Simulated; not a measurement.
# PbCu6O8, LDA: a self-consistent calculation at fixed positions

Program: an electronic-structure code (development build), plane waves with its own PAW datasets. The cell is a slab in vacuum. It was generated, and needn't be a real material.

## Input

Lengths are in Å, energies in eV and positions fractional. Keys for the starting density, mixing and convergence are left out.

```yaml
crystal:
  lattice:
    - [5.925175, 0.0, 0.0]
    - [-2.777489, 10.050876, 0.0]
    - [0.0, 0.0, 16.71210311]
  atoms:
    - { symbol: Pb, position: [0.238354, 0.594249, 0.55679588] }
    - { symbol: Cu, position: [0.602992, 0.828227, 0.48388557] }
    - { symbol: Cu, position: [0.737586, 0.096594, 0.55782016] }
    - { symbol: Cu, position: [0.243602, 0.096885, 0.55587824] }
    - { symbol: Cu, position: [0.103174, 0.827269, 0.48189151] }
    - { symbol: Cu, position: [0.733279, 0.597622, 0.55803186] }
    - { symbol: Cu, position: [0.099493, 0.326737, 0.48166035] }
    - { symbol: O, position: [0.4181, 0.961886, 0.51690365] }
    - { symbol: O, position: [0.783773, 0.687962, 0.44674083] }
    - { symbol: O, position: [0.78493, 0.189696, 0.44545659] }
    - { symbol: O, position: [0.28216, 0.191402, 0.44196814] }
    - { symbol: O, position: [0.423823, 0.466117, 0.51627865] }
    - { symbol: O, position: [0.9139, 0.458767, 0.51985972] }
    - { symbol: O, position: [0.287777, 0.689621, 0.44476466] }
    - { symbol: O, position: [0.920552, 0.957976, 0.51833265] }
kpoints:
  mp_grid: { grid: [3, 2, 1], shift: [0.5, 0.0, 0.0] }
magnetization:
  spin_polarized: false
scf:
  occupations: { method: fermi_dirac }
hamiltonian:
  pseudopotentials: { kind: paw }
  xc: lda
basis:
  ecutwfc: 420
efield:
  axis: 3
  dipole_correction: true
```

## Result

- Free energy: -55350.0795 eV per cell, -3690.0053 eV per atom (its zero depends on the PAW datasets)
- Energy extrapolated to zero smearing: -55349.8236 eV per cell
- Valence electrons: 176
- k-points at the start of the run: 4
- Spin: not polarised

Electrons near each atom are the smooth valence density's integral over a sphere (radii in Å: Pb 1.40, Cu 1.40, O 0.95). The spheres may overlap, only waves up to 11 Å⁻¹ are summed, and the values aren't ionic charges.

| Atom | Electrons |
|---|---|
| Pb 1 | 12.29 |
| Cu 2 | 18.39 |
| Cu 3 | 18.19 |
| Cu 4 | 18.21 |
| Cu 5 | 18.40 |
| Cu 6 | 18.31 |
| Cu 7 | 18.31 |
| O 8 | 5.48 |
| O 9 | 5.34 |
| O 10 | 5.24 |
| O 11 | 5.24 |
| O 12 | 5.49 |
| O 13 | 5.47 |
| O 14 | 5.45 |
| O 15 | 5.47 |

Long-wave Fourier components of the smooth valence density, as the integral over the cell of the density times exp(-iG·r), in electrons:

| h k l | d, Å | Re | Im |
|---|---|---|---|
| 0 0 1 | 16.712 | -168 | 12.7 |
| 0 1 0 | 10.051 | 12.8 | 13.1 |
| 0 1 1 | 8.613 | -10.1 | -12.5 |
| 0 1 -1 | 8.613 | -15.0 | -13.6 |
| 0 0 2 | 8.356 | 144 | -22.4 |
| 0 1 2 | 6.426 | 6.89 | 11.6 |
| 0 1 -2 | 6.426 | 16.6 | 14.0 |
| 1 0 0 | 5.711 | 12.1 | -3.95 |
| 1 -1 0 | 5.654 | 6.44 | 12.4 |
| 0 0 3 | 5.571 | -111 | 27.1 |
| 1 0 1 | 5.404 | -15.9 | 2.00 |
| 1 0 -1 | 5.404 | -8.09 | 6.25 |
| 1 -1 1 | 5.356 | -2.91 | -11.4 |
| 1 -1 -1 | 5.356 | -9.52 | -13.2 |

This state isn't known to be the ground state.
